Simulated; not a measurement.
# Cu6As2S8, r2SCAN: a self-consistent calculation at fixed positions

Program: an electronic-structure code (development build), plane waves with its own PAW datasets. The cell is strained, with displaced atoms. It was generated, and needn't be a real material.

## Input

Lengths are in Å, energies in eV and positions fractional. Keys for the starting density, mixing and convergence are left out.

```yaml
crystal:
  lattice:
    - [7.659174, 0.082911, -0.099576]
    - [0.072036, 6.65576, -0.02016]
    - [-0.082717, -0.019275, 6.414688]
  atoms:
    - { symbol: Cu, position: [0.023614, 0.136962, 0.508796] }
    - { symbol: Cu, position: [0.507999, 0.846256, 0.993959] }
    - { symbol: Cu, position: [0.253344, 0.313625, 0.984865] }
    - { symbol: Cu, position: [0.233853, 0.670872, 0.46858] }
    - { symbol: Cu, position: [0.74894, 0.311384, 0.983084] }
    - { symbol: Cu, position: [0.737079, 0.650587, 0.464147] }
    - { symbol: As, position: [0.994584, 0.823135, 0.007214] }
    - { symbol: As, position: [0.50018, 0.185205, 0.507416] }
    - { symbol: S, position: [0.986798, 0.821296, 0.639098] }
    - { symbol: S, position: [0.508366, 0.170738, 0.140675] }
    - { symbol: S, position: [0.99486, 0.141923, 0.121099] }
    - { symbol: S, position: [0.491274, 0.822447, 0.63468] }
    - { symbol: S, position: [0.245322, 0.309672, 0.61188] }
    - { symbol: S, position: [0.241657, 0.656228, 0.124977] }
    - { symbol: S, position: [0.737156, 0.341211, 0.624588] }
    - { symbol: S, position: [0.758322, 0.683293, 0.130442] }
kpoints:
  mp_grid: { grid: [3, 3, 3], shift: [0.5, 0.0, 0.0] }
magnetization:
  spin_polarized: false
scf:
  occupations: { method: fermi_dirac }
  lower_state_search: "off"
hamiltonian:
  pseudopotentials: { kind: paw }
  xc: r2scan
basis:
  ecutwfc: 500
```

## Result

- Free energy: -56765.9586 eV per cell, -3547.8724 eV per atom (its zero depends on the PAW datasets)
- Energy extrapolated to zero smearing: -56765.9138 eV per cell
- Valence electrons: 192
- k-points at the start of the run: 14
- Spin: not polarised

Electrons near each atom are the smooth valence density's integral over a sphere (radii in Å: Cu 1.40, As 1.40, S 1.32). The spheres may overlap, only waves up to 11 Å⁻¹ are summed, and the values aren't ionic charges.

| Atom | Electrons |
|---|---|
| Cu 1 | 18.57 |
| Cu 2 | 18.49 |
| Cu 3 | 18.42 |
| Cu 4 | 18.49 |
| Cu 5 | 18.50 |
| Cu 6 | 18.63 |
| As 7 | 14.25 |
| As 8 | 14.14 |
| S 9 | 5.35 |
| S 10 | 5.37 |
| S 11 | 5.40 |
| S 12 | 5.27 |
| S 13 | 5.49 |
| S 14 | 5.39 |
| S 15 | 5.40 |
| S 16 | 5.49 |

Long-wave Fourier components of the smooth valence density, as its integral over the cell times exp(-iG·r), in electrons:

| h k l | d, Å | Re | Im |
|---|---|---|---|
| 1 0 0 | 7.656 | -0.08 | -0.68 |
| 0 1 0 | 6.654 | 1.11 | -1.32 |
| 0 0 1 | 6.413 | 0.47 | -2.35 |
| 1 1 0 | 5.077 | 0.27 | -4.64 |
| 1 0 -1 | 4.980 | -9.12 | 5.18 |
| 1 -1 0 | 4.970 | 4.94 | -0.19 |
| 1 0 1 | 4.855 | -8.27 | 3.11 |
| 0 1 -1 | 4.631 | -5.03 | -12.2 |
| 0 1 1 | 4.605 | 14.1 | -5.95 |
| 1 1 -1 | 4.023 | -11.3 | 3.74 |
| 1 -1 -1 | 3.952 | -8.28 | 6.49 |
| 1 1 1 | 3.940 | -6.75 | 3.79 |
| 1 -1 1 | 3.905 | -10.8 | 5.80 |
| 2 0 0 | 3.828 | -9.79 | -10.8 |

This state isn't known to be the ground state.
